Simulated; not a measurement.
# Rb2Br6Mn2, LDA: a self-consistent calculation at fixed positions

Program: an electronic-structure code (development build), plane waves with its own PAW datasets. The cell is a slab in vacuum. It was generated, and needn't be a real material.

## Input

Lengths are in Å, energies in eV and positions fractional. Keys for the starting density, mixing and convergence are left out.

```yaml
crystal:
  lattice:
    - [7.357073, 0.0, 0.0]
    - [3.747178, -6.642836, 0.0]
    - [0.0, 0.0, 22.16099905]
  atoms:
    - { symbol: Rb, position: [0.324614, 0.345289, 0.47256858] }
    - { symbol: Rb, position: [0.701107, 0.663496, 0.6155654] }
    - { symbol: Br, position: [0.178484, 0.159974, 0.6087773] }
    - { symbol: Br, position: [0.322655, 0.857611, 0.47432833] }
    - { symbol: Br, position: [0.171074, 0.6768, 0.60759089] }
    - { symbol: Br, position: [0.863666, 0.823673, 0.46866772] }
    - { symbol: Br, position: [0.675738, 0.113406, 0.61644329] }
    - { symbol: Br, position: [0.836646, 0.323439, 0.45795362] }
    - { symbol: Mn, position: [0.014342, 0.991427, 0.52951162] }
    - { symbol: Mn, position: [0.013525, 0.978863, 0.38355672] }
kpoints:
  mp_grid: { grid: [3, 3, 1], shift: [0.5, 0.5, 0.0] }
magnetization:
  spin_polarized: false
scf:
  occupations: { method: fermi_dirac, width: 0.0117 }
  lower_state_search: "off"
hamiltonian:
  pseudopotentials: { kind: paw }
  xc: lda
efield:
  axis: 3
  dipole_correction: true
basis:
  ecutwfc: 420
```

## Result

- Free energy: -30187.0747 eV per cell, -3018.7075 eV per atom (its zero depends on the PAW datasets)
- Energy extrapolated to zero smearing: -30187.0580 eV per cell
- Valence electrons: 90
- k-points at the start of the run: 5
- Spin: not polarised

Electrons near each atom are the smooth valence density's integral over a sphere (radii in Å: Rb 1.40, Br 1.40, Mn 1.40). The spheres may overlap, only waves up to 11 Å⁻¹ are summed, and the values aren't ionic charges.

| Atom | Electrons |
|---|---|
| Rb 1 | 7.42 |
| Rb 2 | 7.42 |
| Br 3 | 5.95 |
| Br 4 | 6.06 |
| Br 5 | 5.97 |
| Br 6 | 6.03 |
| Br 7 | 5.95 |
| Br 8 | 5.98 |
| Mn 9 | 14.19 |
| Mn 10 | 13.84 |

Long-wave Fourier components of the smooth valence density, as its integral over the cell times exp(-iG·r), in electrons:

| h k l | d, Å | Re | Im |
|---|---|---|---|
| 0 0 1 | 22.161 | -77.1 | 6.34 |
| 0 0 2 | 11.081 | 45.5 | -8.00 |
| 0 0 3 | 7.387 | -11.6 | 3.89 |
| 0 1 0 | 6.643 | 28.0 | 3.65 |
| 1 1 0 | 6.464 | 24.0 | 1.81 |
| 1 0 0 | 6.408 | 28.5 | -2.98 |
| 0 1 1 | 6.363 | -25.0 | -7.88 |
| 0 1 -1 | 6.363 | -22.7 | 2.54 |
| 1 1 1 | 6.206 | -20.5 | -10.2 |
| 1 1 -1 | 6.206 | -21.2 | 6.97 |
| 1 0 1 | 6.156 | -26.3 | -3.33 |
| 1 0 -1 | 6.156 | -22.9 | 10.3 |
| 0 1 2 | 5.697 | 15.7 | 6.80 |
| 0 1 -2 | 5.697 | 11.5 | -6.22 |

This state isn't known to be the ground state.
